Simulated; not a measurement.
# Th2C4, PBE +U: a self-consistent calculation at fixed positions

Program: an electronic-structure code (development build), plane waves with its own PAW datasets. The cell matches entry 4124655 of the Crystallography Open Database, at 1.034 times its volume per atom.

## Input

Lengths are in Å, energies in eV and positions fractional. Keys for the starting density, mixing and convergence are left out.

```yaml
crystal:
  lattice:
    - [3.301617, 2.143776, 0.0]
    - [3.301617, -2.143776, 0.0]
    - [1.604808, 0.0, -6.436525]
  atoms:
    - { symbol: Th, position: [0.202, 0.798, 0.75] }
    - { symbol: Th, position: [0.798, 0.202, 0.25] }
    - { symbol: C, position: [0.422, 0.158, 0.918] }
    - { symbol: C, position: [0.842, 0.578, 0.582] }
    - { symbol: C, position: [0.578, 0.842, 0.082] }
    - { symbol: C, position: [0.158, 0.422, 0.418] }
kpoints:
  mp_grid: { grid: [5, 5, 3], shift: [0.0, 0.0, 0.5] }
magnetization:
  spin_polarized: false
scf:
  occupations: { method: fermi_dirac }
  lower_state_search: "off"
hamiltonian:
  pseudopotentials: { kind: paw }
  xc: pbe
  hubbard:
    projectors: all-electron-ortho-atomic
    sites: [{ species: Th, l: f, u_eff: 7.4 }]
basis:
  ecutwfc: 420
```

## Result

- Free energy: -27467.3264 eV per cell, -4577.8877 eV per atom (its zero depends on the PAW datasets)
- Energy extrapolated to zero smearing: -27467.2931 eV per cell
- Valence electrons: 40
- k-points at the start of the run: 24
- Spin: not polarised

Electrons near each atom are the smooth valence density's integral over a sphere (radii in Å: Th 1.40, C 1.06). The spheres may overlap, only waves up to 11 Å⁻¹ are summed, and the values aren't ionic charges.

| Atom | Electrons |
|---|---|
| Th 1 | 8.61 |
| Th 2 | 8.61 |
| C 3 | 4.01 |
| C 4 | 4.01 |
| C 5 | 4.01 |
| C 6 | 4.01 |

Eigenvalues of the Hubbard occupation matrices (for one spin):

- Th 1 5f: 0.01 0.01 0.02 0.02 0.03 0.03 0.05
- Th 2 5f: 0.01 0.01 0.02 0.02 0.03 0.03 0.05

Long-wave Fourier components of the smooth valence density, as its integral over the cell times exp(-iG·r), in electrons:

| h k l | d, Å | Re | Im |
|---|---|---|---|
| 0 1 0 | 3.563 | 0.99 | 0.00 |
| 1 0 0 | 3.563 | 0.99 | 0.00 |
| 0 1 1 | 3.312 | -1.36 | 0.00 |
| 1 0 1 | 3.312 | 1.36 | 0.00 |
| 0 0 2 | 3.218 | -3.62 | 0.00 |
| 1 1 0 | 3.204 | -0.36 | 0.00 |
| 0 1 -1 | 2.954 | 11.8 | 0.00 |
| 1 0 -1 | 2.954 | -11.8 | 0.00 |
| 1 1 2 | 2.608 | -12.3 | 0.00 |
| 0 1 2 | 2.566 | 2.35 | 0.00 |
| 1 0 2 | 2.566 | 2.35 | 0.00 |
| 0 1 -2 | 2.243 | -5.29 | 0.00 |
| 1 0 -2 | 2.243 | -5.29 | 0.00 |
| 1 -1 0 | 2.144 | -2.55 | 0.00 |

This state isn't known to be the ground state.
